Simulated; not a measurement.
# Fe2C2O6, a composed functional: a self-consistent calculation at fixed positions

Program: an electronic-structure code (development build), plane waves with its own PAW datasets. The cell matches entry 9014944 of the Crystallography Open Database, at 0.997 times its volume per atom.

## Input

Lengths are in Å, energies in eV and positions fractional. Keys for the starting density, mixing and convergence are left out.

```yaml
crystal:
  lattice:
    - [2.25491305, 1.3018751, 4.44255836]
    - [-2.25491305, 1.3018751, 4.44255836]
    - [0.0, -2.6037502, 4.44255836]
  atoms:
    - { symbol: Fe, position: [0.0, 0.0, 0.0] }
    - { symbol: Fe, position: [0.5, 0.5, 0.5] }
    - { symbol: C, position: [0.25, 0.25, 0.25] }
    - { symbol: C, position: [0.75, 0.75, 0.75] }
    - { symbol: O, position: [0.528, 0.972, 0.25] }
    - { symbol: O, position: [0.25, 0.528, 0.972] }
    - { symbol: O, position: [0.972, 0.25, 0.528] }
    - { symbol: O, position: [0.472, 0.028, 0.75] }
    - { symbol: O, position: [0.75, 0.472, 0.028] }
    - { symbol: O, position: [0.028, 0.75, 0.472] }
kpoints:
  mp_grid: { grid: [5, 5, 5], shift: [0.0, 0.0, 0.0] }
magnetization:
  spin_polarized: false
scf:
  occupations: { method: fermi_dirac }
  lower_state_search: "off"
hamiltonian:
  pseudopotentials: { kind: paw }
  xc: { exchange: r2scan, correlation: pbe }
basis:
  ecutwfc: 500
```

## Result

- Free energy: -12882.9403 eV per cell, -1288.2940 eV per atom (its zero depends on the PAW datasets)
- Energy extrapolated to zero smearing: -12882.9403 eV per cell
- Valence electrons: 76
- k-points at the start of the run: 19
- Spin: not polarised

Electrons near each atom are the smooth valence density's integral over a sphere (radii in Å: Fe 1.40, C 1.06, O 0.95). The spheres may overlap, only waves up to 11 Å⁻¹ are summed, and the values aren't ionic charges.

| Atom | Electrons |
|---|---|
| Fe 1 | 16.34 |
| Fe 2 | 16.34 |
| C 3 | 6.37 |
| C 4 | 6.37 |
| O 5 | 6.12 |
| O 6 | 6.12 |
| O 7 | 6.12 |
| O 8 | 6.12 |
| O 9 | 6.12 |
| O 10 | 6.12 |

Long-wave Fourier components of the smooth valence density, as its integral over the cell times exp(-iG·r), in electrons:

| h k l | d, Å | Re | Im |
|---|---|---|---|
| 0 1 1 | 3.369 | 13.5 | 0.00 |
| 1 0 1 | 3.369 | 13.5 | 0.00 |
| 1 1 0 | 3.369 | 13.5 | 0.00 |
| 1 1 2 | 2.535 | 28.9 | 0.00 |
| 1 2 1 | 2.535 | 28.9 | 0.00 |
| 2 1 1 | 2.535 | 28.9 | 0.00 |
| 1 -1 0 | 2.255 | 12.4 | 0.00 |
| 0 1 -1 | 2.255 | 12.4 | 0.00 |
| 1 0 -1 | 2.255 | 12.4 | 0.00 |
| 2 2 2 | 2.221 | -4.90 | 0.00 |
| 0 1 2 | 2.011 | -14.2 | 0.00 |
| 0 2 1 | 2.011 | 14.2 | 0.00 |
| 1 0 2 | 2.011 | 14.2 | 0.00 |
| 2 0 1 | 2.011 | -14.2 | 0.00 |

This state isn't known to be the ground state.
